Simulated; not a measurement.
# Zr2SeN2MgO, r2SCAN: a self-consistent calculation at fixed positions

Program: an electronic-structure code (development build), plane waves with its own PAW datasets. The cell is a stack of two films. It was generated, and needn't be a real material.

## Input

Lengths are in Å, energies in eV and positions fractional. Keys for the starting density, mixing and convergence are left out.

```yaml
crystal:
  lattice:
    - [3.380119, -0.010741, 0.038959]
    - [1.699361, -3.051303, 0.062719]
    - [0.122864, -0.157458, 10.566252]
  atoms:
    - { symbol: Zr, position: [0.820872, 0.812956, 0.313679] }
    - { symbol: Zr, position: [0.503198, 0.474553, 0.636489] }
    - { symbol: Se, position: [0.1501, 0.198624, 0.110963] }
    - { symbol: "N", position: [0.859472, 0.901289, 0.557403] }
    - { symbol: "N", position: [0.450487, 0.520286, 0.367182] }
    - { symbol: Mg, position: [0.695177, 0.633314, 0.904286] }
    - { symbol: O, position: [0.054976, 0.950867, 0.810652] }
kpoints:
  mp_grid: { grid: [6, 6, 2], shift: [0.5, 0.0, 0.0] }
magnetization:
  spin_polarized: false
scf:
  occupations: { method: gaussian, width: 0.0435 }
  lower_state_search: "off"
hamiltonian:
  pseudopotentials: { kind: paw }
  xc: r2scan
basis:
  ecutwfc: 500
```

## Result

- Free energy: -17140.9125 eV per cell, -2448.7018 eV per atom (its zero depends on the PAW datasets)
- Energy extrapolated to zero smearing: -17140.9102 eV per cell
- Valence electrons: 66
- k-points at the start of the run: 36
- Spin: not polarised

Electrons near each atom are the smooth valence density's integral over a sphere (radii in Å: Zr 1.40, Se 1.40, N 1.02, Mg 1.40, O 0.95). The spheres may overlap, only waves up to 11 Å⁻¹ are summed, and the values aren't ionic charges.

| Atom | Electrons |
|---|---|
| Zr 1 | 10.37 |
| Zr 2 | 10.19 |
| Se 3 | 15.13 |
| N 4 | 4.95 |
| N 5 | 5.08 |
| Mg 6 | 8.96 |
| O 7 | 5.64 |

Long-wave Fourier components of the smooth valence density, as its integral over the cell times exp(-iG·r), in electrons:

| h k l | d, Å | Re | Im |
|---|---|---|---|
| 0 0 1 | 10.561 | 2.43 | -2.88 |
| 0 0 2 | 5.280 | -3.07 | -2.99 |
| 0 0 3 | 3.520 | 1.42 | 2.18 |
| 0 1 0 | 3.045 | -1.04 | 3.39 |
| 1 1 0 | 2.962 | 0.48 | -5.96 |
| 0 1 1 | 2.949 | -2.74 | -10.2 |
| 1 0 0 | 2.948 | 3.89 | 3.21 |
| 0 1 -1 | 2.903 | 8.43 | -3.17 |
| 1 1 1 | 2.878 | -9.91 | -6.07 |
| 1 0 1 | 2.844 | 2.27 | -10.0 |
| 1 0 -1 | 2.835 | 12.2 | -0.91 |
| 1 1 -1 | 2.827 | -10.9 | -28.5 |
| 0 1 2 | 2.671 | -20.6 | -5.80 |
| 0 0 4 | 2.640 | -22.0 | -10.5 |

This state isn't known to be the ground state.
